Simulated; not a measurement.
# Yb4Ge4Ir4, PBE: a self-consistent calculation at fixed positions

Program: an electronic-structure code (development build), plane waves with its own PAW datasets. The cell matches entry 1535250 of the Crystallography Open Database, at 0.983 times its volume per atom.

## Input

Lengths are in Å, energies in eV and positions fractional. Keys for the starting density, mixing and convergence are left out.

```yaml
crystal:
  lattice:
    - [6.671648, 0.0, 0.0]
    - [0.0, 4.190844, 0.0]
    - [0.0, 0.0, 7.527314]
  atoms:
    - { symbol: Yb, position: [0.99007, 0.25, 0.68997] }
    - { symbol: Yb, position: [0.50993, 0.75, 0.18997] }
    - { symbol: Yb, position: [0.49007, 0.25, 0.81003] }
    - { symbol: Yb, position: [0.00993, 0.75, 0.31003] }
    - { symbol: Ge, position: [0.2106, 0.25, 0.1148] }
    - { symbol: Ge, position: [0.2894, 0.75, 0.6148] }
    - { symbol: Ge, position: [0.7106, 0.25, 0.3852] }
    - { symbol: Ge, position: [0.7894, 0.75, 0.8852] }
    - { symbol: Ir, position: [0.33885, 0.25, 0.43805] }
    - { symbol: Ir, position: [0.16115, 0.75, 0.93805] }
    - { symbol: Ir, position: [0.83885, 0.25, 0.06195] }
    - { symbol: Ir, position: [0.66115, 0.75, 0.56195] }
kpoints:
  mp_grid: { grid: [3, 4, 3], shift: [0.0, 0.0, 0.5] }
magnetization:
  spin_polarized: false
scf:
  occupations: { method: fermi_dirac }
  lower_state_search: "off"
hamiltonian:
  pseudopotentials: { kind: paw }
  xc: pbe
basis:
  ecutwfc: 420
```

## Result

- Free energy: -120110.0411 eV per cell, -10009.1701 eV per atom (its zero depends on the PAW datasets)
- Energy extrapolated to zero smearing: -120109.7656 eV per cell
- Valence electrons: 220
- k-points at the start of the run: 12
- Spin: not polarised

Electrons near each atom are the smooth valence density's integral over a sphere (radii in Å: Yb 1.40, Ge 1.40, Ir 1.40). The spheres may overlap, only waves up to 11 Å⁻¹ are summed, and the values aren't ionic charges.

| Atom | Electrons |
|---|---|
| Yb 1 | 22.18 |
| Yb 2 | 22.18 |
| Yb 3 | 22.18 |
| Yb 4 | 22.18 |
| Ge 5 | 13.43 |
| Ge 6 | 13.43 |
| Ge 7 | 13.43 |
| Ge 8 | 13.43 |
| Ir 9 | 16.20 |
| Ir 10 | 16.20 |
| Ir 11 | 16.20 |
| Ir 12 | 16.20 |

Long-wave Fourier components of the smooth valence density, as its integral over the cell times exp(-iG·r), in electrons:

| h k l | d, Å | Re | Im |
|---|---|---|---|
| 1 0 1 | 4.993 | 5.96 | 0.00 |
| 1 0 -1 | 4.993 | 5.96 | 0.00 |
| 0 0 2 | 3.764 | -14.2 | 0.00 |
| 0 1 1 | 3.662 | 21.6 | 0.00 |
| 0 1 -1 | 3.662 | -21.6 | 0.00 |
| 2 0 0 | 3.336 | 13.7 | 0.00 |
| 1 0 2 | 3.278 | -10.3 | 0.00 |
| 1 0 -2 | 3.278 | 10.3 | 0.00 |
| 1 1 1 | 3.210 | 2.64 | 0.00 |
| 1 1 -1 | 3.210 | 2.64 | 0.00 |
| 1 -1 1 | 3.210 | -2.64 | 0.00 |
| 1 -1 -1 | 3.210 | -2.64 | 0.00 |
| 2 0 1 | 3.050 | -6.16 | 0.00 |
| 2 0 -1 | 3.050 | 6.16 | 0.00 |

This state isn't known to be the ground state.
